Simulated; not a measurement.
# In2As2Sr, r2SCANh: a self-consistent calculation at fixed positions

Program: an electronic-structure code (development build), plane waves with its own PAW datasets. The cell is a known structure type with other elements put in, then strained and with its atoms displaced. It was generated, and needn't be a real material.

## Input

Lengths are in Å, energies in eV and positions fractional. Keys for the starting density, mixing and convergence are left out.

```yaml
crystal:
  lattice:
    - [2.142918, 3.702689, 0.010281]
    - [-2.131279, 3.695969, -7.0e-06]
    - [0.017923, -2.453649, 9.072869]
  atoms:
    - { symbol: In, position: [0.019726, 0.031384, 0.030987] }
    - { symbol: In, position: [0.632331, 0.573469, 0.740335] }
    - { symbol: As, position: [0.338887, 0.413976, 0.173742] }
    - { symbol: As, position: [0.138938, 0.17975, 0.606009] }
    - { symbol: Sr, position: [0.834516, 0.650451, 0.36323] }
kpoints:
  mp_grid: { grid: [3, 3, 1], shift: [0, 0, 0] }
magnetization:
  spin_polarized: false
scf:
  occupations: { method: fermi_dirac, width: 0.0196 }
hamiltonian:
  pseudopotentials: { kind: paw }
  xc: r2scanh
basis:
  ecutwfc: 500
```

## Result

The hybrid ran on the mesh above. Its free energy and density were then corrected to a 5×5×2 mesh, by adding the change that an r2SCAN run showed between the two meshes.

- Free energy: -24508.8836 eV per cell, -4901.7767 eV per atom (its zero depends on the PAW datasets)
- Valence electrons: 66
- k-points at the start of the run: 5
- Spin: not polarised

Electrons near each atom are the smooth valence density's integral over a sphere (radii in Å: In 1.40, As 1.40, Sr 1.40). The spheres may overlap, only waves up to 11 Å⁻¹ are summed, and the values aren't ionic charges.

| Atom | Electrons |
|---|---|
| In 1 | 11.35 |
| In 2 | 11.40 |
| As 3 | 14.23 |
| As 4 | 14.18 |
| Sr 5 | 8.10 |

Long-wave Fourier components of the smooth valence density, as the integral over the cell of the density times exp(-iG·r), in electrons:

| h k l | d, Å | Re | Im |
|---|---|---|---|
| 0 0 1 | 9.076 | 0.65 | -0.88 |
| 0 0 2 | 4.538 | -5.87 | -20.6 |
| 1 0 0 | 3.675 | 7.02 | -8.15 |
| 1 1 -1 | 3.664 | -8.45 | 9.61 |
| 0 1 0 | 3.661 | -7.50 | -9.41 |
| 1 1 0 | 3.572 | 0.57 | -10.4 |
| 1 0 -1 | 3.571 | 4.53 | -2.34 |
| 0 1 -1 | 3.569 | 2.28 | -4.22 |
| 1 0 1 | 3.263 | -7.33 | -1.54 |
| 1 1 -2 | 3.247 | 6.55 | 0.89 |
| 0 1 1 | 3.244 | 2.65 | 5.16 |
| 1 1 1 | 3.064 | 34.9 | 11.9 |
| 0 1 -2 | 3.062 | 37.6 | -2.71 |
| 1 0 -2 | 3.056 | 34.9 | -2.06 |

This state isn't known to be the ground state.
